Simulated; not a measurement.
# O14Be8Te2, PBEsol: a self-consistent calculation at fixed positions

Program: an electronic-structure code (development build), plane waves with its own PAW datasets. The cell is strained, with displaced atoms. It was generated, and needn't be a real material.

## Input

Lengths are in Å, energies in eV and positions fractional. Keys for the starting density, mixing and convergence are left out.

```yaml
crystal:
  lattice:
    - [-3.737257, -0.082574, 3.830293]
    - [3.696195, -0.03686, 3.78923]
    - [0.045714, 7.533999, -0.119434]
  atoms:
    - { symbol: O, position: [0.998212, 0.496324, 0.751505] }
    - { symbol: O, position: [0.498691, 0.999906, 0.253758] }
    - { symbol: O, position: [0.242678, 0.753328, 0.504994] }
    - { symbol: O, position: [0.751651, 0.246762, 0.006106] }
    - { symbol: O, position: [0.99931, 0.003495, 0.746192] }
    - { symbol: O, position: [0.498685, 0.506641, 0.247538] }
    - { symbol: O, position: [0.250913, 0.746979, 0.999033] }
    - { symbol: O, position: [0.752264, 0.24863, 0.498624] }
    - { symbol: O, position: [0.995695, 0.996223, 0.253063] }
    - { symbol: O, position: [0.50048, 0.496324, 0.752099] }
    - { symbol: O, position: [0.238336, 0.242041, 0.500771] }
    - { symbol: O, position: [0.747425, 0.746966, 0.996754] }
    - { symbol: O, position: [0.25548, 0.251534, 0.00174] }
    - { symbol: O, position: [0.754635, 0.75708, 0.504593] }
    - { symbol: Be, position: [0.993264, 0.253314, 0.626078] }
    - { symbol: Be, position: [0.49656, 0.762105, 0.125198] }
    - { symbol: Be, position: [0.251753, 0.499572, 0.874044] }
    - { symbol: Be, position: [0.738714, 0.007205, 0.374081] }
    - { symbol: Be, position: [0.253613, 0.997609, 0.37113] }
    - { symbol: Be, position: [0.756458, 0.498664, 0.87382] }
    - { symbol: Be, position: [0.998669, 0.747496, 0.624713] }
    - { symbol: Be, position: [0.49735, 0.246478, 0.122395] }
    - { symbol: Te, position: [0.000665, 0.0033, 0.998822] }
    - { symbol: Te, position: [0.501583, 0.496415, 0.501217] }
kpoints:
  mp_grid: { grid: [4, 4, 3], shift: [0.5, 0.0, 0.0] }
magnetization:
  spin_polarized: false
scf:
  occupations: { method: fermi_dirac }
  lower_state_search: "off"
hamiltonian:
  pseudopotentials: { kind: paw }
  xc: pbesol
basis:
  ecutwfc: 420
```

## Result

- Free energy: -22394.5406 eV per cell, -933.1059 eV per atom (its zero depends on the PAW datasets)
- Energy extrapolated to zero smearing: -22394.5406 eV per cell
- Valence electrons: 132
- k-points at the start of the run: 24
- Spin: not polarised

Electrons near each atom are the smooth valence density's integral over a sphere (radii in Å: O 0.95, Be 1.31, Te 1.40). The spheres may overlap, only waves up to 11 Å⁻¹ are summed, and the values aren't ionic charges.

| Atom | Electrons |
|---|---|
| O 1 | 5.96 |
| O 2 | 5.99 |
| O 3 | 5.87 |
| O 4 | 5.92 |
| O 5 | 5.89 |
| O 6 | 5.86 |
| O 7 | 5.92 |
| O 8 | 5.95 |
| O 9 | 5.87 |
| O 10 | 5.89 |
| O 11 | 5.84 |
| O 12 | 5.86 |
| O 13 | 5.90 |
| O 14 | 5.87 |
| Be 15 | 4.95 |
| Be 16 | 4.67 |
| Be 17 | 4.65 |
| Be 18 | 4.85 |
| Be 19 | 4.71 |
| Be 20 | 4.64 |
| Be 21 | 4.85 |
| Be 22 | 4.66 |
| Te 23 | 15.60 |
| Te 24 | 15.42 |

Long-wave Fourier components of the smooth valence density, as the integral over the cell of the density times exp(-iG·r), in electrons:

| h k l | d, Å | Re | Im |
|---|---|---|---|
| 0 0 1 | 7.531 | -0.15 | 0.41 |
| 1 0 0 | 5.348 | 0.61 | 0.26 |
| 0 1 0 | 5.291 | 0.62 | -0.57 |
| 1 0 -1 | 4.425 | 19.4 | -13.7 |
| 0 1 -1 | 4.357 | 19.3 | 13.4 |
| 0 1 1 | 4.303 | 19.1 | -13.3 |
| 1 0 1 | 4.298 | 19.2 | 13.1 |
| 1 1 0 | 3.808 | 31.3 | -0.25 |
| 0 0 2 | 3.765 | 31.1 | -0.55 |
| 1 -1 0 | 3.716 | 30.8 | 0.22 |
| 1 1 -1 | 3.442 | -0.28 | -0.02 |
| 1 1 1 | 3.356 | 0.12 | -0.14 |
| 1 -1 -1 | 3.349 | -0.13 | 0.17 |
| 1 -1 1 | 3.317 | 0.20 | 1.10 |

This state isn't known to be the ground state.
